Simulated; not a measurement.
# Cu2O4Ag2, PBE: a self-consistent calculation at fixed positions

Program: an electronic-structure code (development build), plane waves with its own PAW datasets. The cell matches entry 3000419 of the Crystallography Open Database, at 1.044 times its volume per atom.

## Input

Lengths are in Å, energies in eV and positions fractional. Keys for the starting density, mixing and convergence are left out.

```yaml
crystal:
  lattice:
    - [1.541501, 2.669957, 0.0]
    - [-1.541501, 2.669957, 0.0]
    - [0.0, 0.0, 12.574469]
  atoms:
    - { symbol: Cu, position: [0.0, 0.0, 0.0] }
    - { symbol: Cu, position: [0.0, 0.0, 0.5] }
    - { symbol: O, position: [0.33333, 0.33334, 0.08333] }
    - { symbol: O, position: [0.66667, 0.66666, 0.58333] }
    - { symbol: O, position: [0.33333, 0.33334, 0.41667] }
    - { symbol: O, position: [0.66667, 0.66666, 0.91667] }
    - { symbol: Ag, position: [0.33333, 0.33334, 0.25] }
    - { symbol: Ag, position: [0.66667, 0.66666, 0.75] }
kpoints:
  mp_grid: { grid: [7, 7, 2], shift: [0.0, 0.0, 0.0] }
magnetization:
  spin_polarized: false
scf:
  occupations: { method: fermi_dirac }
  lower_state_search: "off"
hamiltonian:
  pseudopotentials: { kind: paw }
  xc: pbe
basis:
  ecutwfc: 420
```

## Result

- Free energy: -30693.6986 eV per cell, -3836.7123 eV per atom (its zero depends on the PAW datasets)
- Energy extrapolated to zero smearing: -30693.5692 eV per cell
- Valence electrons: 100
- k-points at the start of the run: 16
- Spin: not polarised

Electrons near each atom are the smooth valence density's integral over a sphere (radii in Å: Cu 1.40, O 0.95, Ag 1.40). The spheres may overlap, only waves up to 11 Å⁻¹ are summed, and the values aren't ionic charges.

| Atom | Electrons |
|---|---|
| Cu 1 | 18.83 |
| Cu 2 | 18.83 |
| O 3 | 5.56 |
| O 4 | 5.56 |
| O 5 | 5.56 |
| O 6 | 5.56 |
| Ag 7 | 18.11 |
| Ag 8 | 18.11 |

Long-wave Fourier components of the smooth valence density, as the integral over the cell of the density times exp(-iG·r), in electrons:

| h k l | d, Å | Re | Im |
|---|---|---|---|
| 0 0 2 | 6.287 | 12.3 | 0.00 |
| 0 0 4 | 3.144 | 46.3 | 0.00 |
| 1 0 0 | 2.670 | 7.70 | 0.00 |
| 0 1 0 | 2.670 | 7.70 | 0.00 |
| 1 1 0 | 2.670 | 7.70 | 0.00 |
| 1 0 1 | 2.612 | -26.3 | 0.00 |
| 1 0 -1 | 2.612 | 26.3 | 0.00 |
| 0 1 1 | 2.612 | -26.3 | 0.00 |
| 0 1 -1 | 2.612 | 26.3 | 0.00 |
| 1 1 1 | 2.612 | 26.3 | 0.00 |
| 1 1 -1 | 2.612 | -26.3 | 0.00 |
| 0 1 2 | 2.458 | 32.9 | 0.00 |
| 0 1 -2 | 2.458 | 32.9 | 0.00 |
| 1 0 2 | 2.458 | 32.9 | 0.00 |

This state isn't known to be the ground state.
